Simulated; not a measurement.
# Ge2Nd2Co2, PBE +U: a self-consistent calculation at fixed positions

Program: an electronic-structure code (development build), plane waves with its own PAW datasets. The cell is strained, with displaced atoms. It was generated, and needn't be a real material.

## Input

Lengths are in Å, energies in eV and positions fractional. Keys for the starting density, mixing and convergence are left out.

```yaml
crystal:
  lattice:
    - [4.15421, -0.032329, -0.017044]
    - [-0.032329, 4.122471, -0.097489]
    - [-0.027933, -0.159774, 6.986804]
  atoms:
    - { symbol: Ge, position: [0.00599, 0.415101, 0.806814] }
    - { symbol: Ge, position: [0.541594, 0.992378, 0.186466] }
    - { symbol: Nd, position: [0.977824, 0.465345, 0.319682] }
    - { symbol: Nd, position: [0.458329, 0.956866, 0.696805] }
    - { symbol: Co, position: [0.99274, 0.013679, 0.983186] }
    - { symbol: Co, position: [0.567877, 0.525977, 0.001828] }
kpoints:
  mp_grid: { grid: [4, 5, 3], shift: [0.5, 0.5, 0.0] }
magnetization:
  spin_polarized: false
scf:
  occupations: { method: cold, width: 0.047 }
hamiltonian:
  pseudopotentials: { kind: paw }
  xc: pbe
  hubbard:
    projectors: all-electron-ortho-atomic
    sites:
      - { species: Co, l: d, u: 4.87, j: 0.61 }
      - { species: Nd, l: f, u: 5.83, j: 0.99 }
basis:
  ecutwfc: 420
```

## Result

- Free energy: -33491.2775 eV per cell, -5581.8796 eV per atom (its zero depends on the PAW datasets)
- Energy extrapolated to zero smearing: -33491.2777 eV per cell
- Valence electrons: 90
- k-points at the start of the run: 30
- Spin: not polarised

Electrons near each atom are the smooth valence density's integral over a sphere (radii in Å: Ge 1.40, Nd 1.40, Co 1.39). The spheres may overlap, only waves up to 11 Å⁻¹ are summed, and the values aren't ionic charges.

| Atom | Electrons |
|---|---|
| Ge 1 | 13.40 |
| Ge 2 | 13.23 |
| Nd 3 | 11.62 |
| Nd 4 | 11.62 |
| Co 5 | 17.07 |
| Co 6 | 16.95 |

Eigenvalues of the Hubbard occupation matrices (for one spin):

- Nd 3 4f: 0.00 0.00 0.00 0.01 0.01 0.76 0.94
- Nd 4 4f: 0.00 0.01 0.01 0.01 0.01 0.70 0.97
- Co 5 3d: 0.63 0.77 0.85 0.87 0.90
- Co 6 3d: 0.62 0.79 0.86 0.87 0.91

Long-wave Fourier components of the smooth valence density, as its integral over the cell times exp(-iG·r), in electrons:

| h k l | d, Å | Re | Im |
|---|---|---|---|
| 0 0 1 | 6.981 | 32.6 | 2.18 |
| 1 0 0 | 4.154 | 1.91 | 8.10 |
| 0 1 0 | 4.119 | 1.59 | -3.70 |
| 0 1 -1 | 3.622 | -0.30 | 1.76 |
| 1 0 -1 | 3.583 | -5.91 | 0.91 |
| 1 0 1 | 3.556 | 5.92 | 14.0 |
| 0 0 2 | 3.490 | 0.19 | 3.06 |
| 0 1 1 | 3.477 | 3.85 | -3.09 |
| 1 -1 0 | 2.948 | -5.37 | 7.10 |
| 1 1 0 | 2.902 | -6.16 | -15.4 |
| 1 -1 1 | 2.743 | 20.0 | 2.82 |
| 0 1 -2 | 2.726 | -6.88 | 20.3 |
| 1 1 -1 | 2.717 | 12.9 | -8.25 |
| 1 -1 -1 | 2.690 | 23.5 | -0.69 |

This state isn't known to be the ground state.
